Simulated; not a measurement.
# Se8Tl4Au2P2, r2SCAN: a self-consistent calculation at fixed positions

Program: an electronic-structure code (development build), plane waves with its own PAW datasets. The cell is a slab in vacuum. It was generated, and needn't be a real material.

## Input

Lengths are in Å, energies in eV and positions fractional. Keys for the starting density, mixing and convergence are left out.

```yaml
crystal:
  lattice:
    - [6.846003, 0.0, 0.0]
    - [-0.423141, -6.816516, 0.0]
    - [0.0, 0.0, 25.39387466]
  atoms:
    - { symbol: Se, position: [0.49679, 0.84969, 0.36286982] }
    - { symbol: Se, position: [0.98609, 0.96881, 0.57530683] }
    - { symbol: Se, position: [0.497762, 0.96204, 0.57484069] }
    - { symbol: Se, position: [0.006123, 0.848737, 0.36246974] }
    - { symbol: Tl, position: [0.253695, 0.397447, 0.33472639] }
    - { symbol: Tl, position: [0.729487, 0.403348, 0.60408266] }
    - { symbol: Se, position: [0.242581, 0.212972, 0.4712238] }
    - { symbol: Se, position: [0.73722, 0.607316, 0.46539931] }
    - { symbol: Au, position: [0.487774, 0.800007, 0.66527361] }
    - { symbol: Au, position: [0.977201, 0.803842, 0.66201213] }
    - { symbol: P, position: [0.242085, 0.156907, 0.558442] }
    - { symbol: P, position: [0.749991, 0.662413, 0.38322771] }
    - { symbol: Tl, position: [0.25072, 0.695323, 0.48239254] }
    - { symbol: Tl, position: [0.731637, 0.138511, 0.45414668] }
    - { symbol: Se, position: [0.249426, 0.400529, 0.59995868] }
    - { symbol: Se, position: [0.753125, 0.41184, 0.33547756] }
kpoints:
  mp_grid: { grid: [3, 3, 1], shift: [0.0, 0.5, 0.0] }
magnetization:
  spin_polarized: false
scf:
  occupations: { method: fermi_dirac }
  lower_state_search: "off"
hamiltonian:
  pseudopotentials: { kind: paw }
  xc: r2scan
efield:
  axis: 3
  dipole_correction: true
basis:
  ecutwfc: 500
```

## Result

- Free energy: -117503.9766 eV per cell, -7343.9985 eV per atom (its zero depends on the PAW datasets)
- Energy extrapolated to zero smearing: -117503.8733 eV per cell
- Valence electrons: 228
- k-points at the start of the run: 5
- Spin: not polarised

Electrons near each atom are the smooth valence density's integral over a sphere (radii in Å: Se 1.40, Tl 1.40, Au 1.40, P 1.39). The spheres may overlap, only waves up to 11 Å⁻¹ are summed, and the values aren't ionic charges.

| Atom | Electrons |
|---|---|
| Se 1 | 14.94 |
| Se 2 | 15.17 |
| Se 3 | 15.02 |
| Se 4 | 15.02 |
| Tl 5 | 11.08 |
| Tl 6 | 11.10 |
| Se 7 | 15.00 |
| Se 8 | 15.15 |
| Au 9 | 17.67 |
| Au 10 | 17.69 |
| P 11 | 5.44 |
| P 12 | 5.33 |
| Tl 13 | 11.13 |
| Tl 14 | 11.14 |
| Se 15 | 15.33 |
| Se 16 | 15.15 |

Long-wave Fourier components of the smooth valence density, as its integral over the cell times exp(-iG·r), in electrons:

| h k l | d, Å | Re | Im |
|---|---|---|---|
| 0 0 1 | 25.394 | -171 | 2.10 |
| 0 0 2 | 12.697 | 46.2 | -6.12 |
| 0 0 3 | 8.465 | 49.4 | 10.9 |
| 1 0 0 | 6.833 | -3.17 | 1.30 |
| 0 1 0 | 6.816 | 9.86 | 30.3 |
| 1 0 1 | 6.598 | 12.1 | 1.00 |
| 1 0 -1 | 6.598 | -7.08 | 2.15 |
| 0 1 1 | 6.583 | -24.5 | 2.41 |
| 0 1 -1 | 6.583 | 3.89 | -32.7 |
| 0 0 4 | 6.348 | -59.4 | -11.6 |
| 1 0 2 | 6.017 | -16.0 | -7.52 |
| 1 0 -2 | 6.017 | 13.6 | -7.55 |
| 0 1 2 | 6.006 | 15.8 | -34.2 |
| 0 1 -2 | 6.006 | 3.06 | 1.97 |

This state isn't known to be the ground state.
